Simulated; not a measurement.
# In4S8Ti2, a composed functional: a self-consistent calculation at fixed positions

Program: an electronic-structure code (development build), plane waves with its own PAW datasets. The cell is a known structure type with other elements put in, at an estimated volume. It was generated, and needn't be a real material.

## Input

Lengths are in Å, energies in eV and positions fractional. Keys for the starting density, mixing and convergence are left out.

```yaml
crystal:
  lattice:
    - [0.0, 5.4342938, 5.4342938]
    - [5.4342938, 0.0, 5.4342938]
    - [5.4342938, 5.4342938, 0.0]
  atoms:
    - { symbol: In, position: [0.625, 0.625, 0.625] }
    - { symbol: In, position: [0.125, 0.625, 0.625] }
    - { symbol: In, position: [0.625, 0.625, 0.125] }
    - { symbol: In, position: [0.625, 0.125, 0.625] }
    - { symbol: S, position: [0.38, 0.38, 0.38] }
    - { symbol: S, position: [0.39, 0.87, 0.87] }
    - { symbol: S, position: [0.38, 0.38, 0.86] }
    - { symbol: S, position: [0.87, 0.39, 0.87] }
    - { symbol: S, position: [0.86, 0.38, 0.38] }
    - { symbol: S, position: [0.87, 0.87, 0.87] }
    - { symbol: S, position: [0.38, 0.86, 0.38] }
    - { symbol: S, position: [0.87, 0.87, 0.39] }
    - { symbol: Ti, position: [0.0, 0.0, 0.0] }
    - { symbol: Ti, position: [0.25, 0.25, 0.25] }
kpoints:
  mp_grid: { grid: [3, 3, 3], shift: [0.0, 0.0, 0.0] }
magnetization:
  spin_polarized: false
scf:
  occupations: { method: fermi_dirac }
  lower_state_search: "off"
hamiltonian:
  pseudopotentials: { kind: paw }
  xc:
    exchange: { pbe: { weight: 1.0, kappa: 1.25, mu: 0.1892 } }
    correlation: pbesol
basis:
  ecutwfc: 420
```

## Result

- Free energy: -34555.0624 eV per cell, -2468.2187 eV per atom (its zero depends on the PAW datasets)
- Energy extrapolated to zero smearing: -34554.9275 eV per cell
- Valence electrons: 124
- k-points at the start of the run: 4
- Spin: not polarised

Electrons near each atom are the smooth valence density's integral over a sphere (radii in Å: In 1.40, S 1.32, Ti 1.40). The spheres may overlap, only waves up to 11 Å⁻¹ are summed, and the values aren't ionic charges.

| Atom | Electrons |
|---|---|
| In 1 | 11.41 |
| In 2 | 11.41 |
| In 3 | 11.41 |
| In 4 | 11.41 |
| S 5 | 5.36 |
| S 6 | 5.36 |
| S 7 | 5.36 |
| S 8 | 5.36 |
| S 9 | 5.36 |
| S 10 | 5.36 |
| S 11 | 5.36 |
| S 12 | 5.36 |
| Ti 13 | 10.76 |
| Ti 14 | 10.76 |

Long-wave Fourier components of the smooth valence density, as its integral over the cell times exp(-iG·r), in electrons:

| h k l | d, Å | Re | Im |
|---|---|---|---|
| 0 0 1 | 6.275 | -6.70 | 6.70 |
| 0 1 0 | 6.275 | -6.70 | 6.70 |
| 1 0 0 | 6.275 | -6.70 | 6.70 |
| 1 1 1 | 6.275 | -6.70 | -6.70 |
| 0 1 -1 | 3.843 | 17.0 | 0.00 |
| 1 0 -1 | 3.843 | 17.0 | 0.00 |
| 1 1 2 | 3.843 | 17.0 | 0.00 |
| 1 2 1 | 3.843 | 17.0 | 0.00 |
| 1 -1 0 | 3.843 | 17.0 | 0.00 |
| 2 1 1 | 3.843 | 17.0 | 0.00 |
| 0 1 2 | 3.277 | 18.9 | 18.9 |
| 0 2 1 | 3.277 | 18.9 | 18.9 |
| 1 0 2 | 3.277 | 18.9 | 18.9 |
| 1 1 -1 | 3.277 | 18.9 | -18.9 |

This state isn't known to be the ground state.
